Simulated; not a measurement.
# BaMgGe6C2, a composed functional: a self-consistent calculation at fixed positions

Program: an electronic-structure code (development build), plane waves with its own PAW datasets. The cell is a known structure type with other elements put in, at an estimated volume. It was generated, and needn't be a real material.

## Input

Lengths are in Å, energies in eV and positions fractional. Keys for the starting density, mixing and convergence are left out.

```yaml
crystal:
  lattice:
    - [2.926469, 5.068786, 0.0]
    - [-2.926469, 5.068786, 0.0]
    - [0.0, -3.37919, 6.534677]
  atoms:
    - { symbol: Ba, position: [0.5, 0.5, 0.5] }
    - { symbol: Mg, position: [0.0, 0.0, 0.0] }
    - { symbol: Ge, position: [0.11148, 0.1115, 0.77322] }
    - { symbol: Ge, position: [0.55024, 0.11148, 0.77322] }
    - { symbol: Ge, position: [0.1115, 0.55024, 0.77322] }
    - { symbol: Ge, position: [0.44976, 0.8885, 0.22678] }
    - { symbol: Ge, position: [0.8885, 0.88852, 0.22678] }
    - { symbol: Ge, position: [0.88852, 0.44976, 0.22678] }
    - { symbol: C, position: [0.26077, 0.26077, 0.78231] }
    - { symbol: C, position: [0.73923, 0.73923, 0.21769] }
kpoints:
  mp_grid: { grid: [4, 4, 3], shift: [0.0, 0.0, 0.0] }
magnetization:
  spin_polarized: false
scf:
  occupations: { method: fermi_dirac }
  lower_state_search: "off"
hamiltonian:
  pseudopotentials: { kind: paw }
  xc: { exchange: { b88: 0.63, rpbe: 0.37 }, correlation: pbe }
basis:
  ecutwfc: 420
```

## Result

- Free energy: -34190.5083 eV per cell, -3419.0508 eV per atom (its zero depends on the PAW datasets)
- Energy extrapolated to zero smearing: -34190.4140 eV per cell
- Valence electrons: 112
- k-points at the start of the run: 17
- Spin: not polarised

Electrons near each atom are the smooth valence density's integral over a sphere (radii in Å: Ba 1.40, Mg 1.40, Ge 1.40, C 1.06). The spheres may overlap, only waves up to 11 Å⁻¹ are summed, and the values aren't ionic charges.

| Atom | Electrons |
|---|---|
| Ba 1 | 7.35 |
| Mg 2 | 9.68 |
| Ge 3 | 14.11 |
| Ge 4 | 14.11 |
| Ge 5 | 14.11 |
| Ge 6 | 14.11 |
| Ge 7 | 14.11 |
| Ge 8 | 14.11 |
| C 9 | 5.87 |
| C 10 | 5.87 |

Long-wave Fourier components of the smooth valence density, as its integral over the cell times exp(-iG·r), in electrons:

| h k l | d, Å | Re | Im |
|---|---|---|---|
| 0 0 1 | 6.535 | 14.0 | 0.00 |
| 1 1 -1 | 4.907 | 15.7 | 0.00 |
| 0 1 0 | 4.907 | 15.7 | 0.00 |
| 1 0 0 | 4.907 | 15.7 | 0.00 |
| 0 1 -1 | 4.502 | -12.6 | 0.00 |
| 1 0 -1 | 4.502 | -12.6 | 0.00 |
| 1 1 0 | 4.502 | -12.6 | 0.00 |
| 1 1 -2 | 3.523 | 39.5 | 0.00 |
| 0 1 1 | 3.523 | 39.5 | 0.00 |
| 1 0 1 | 3.523 | 39.5 | 0.00 |
| 0 0 2 | 3.267 | -51.8 | 0.00 |
| 0 1 -2 | 3.101 | -14.7 | 0.00 |
| 1 0 -2 | 3.101 | -14.7 | 0.00 |
| 1 1 1 | 3.101 | -14.7 | 0.00 |

This state isn't known to be the ground state.
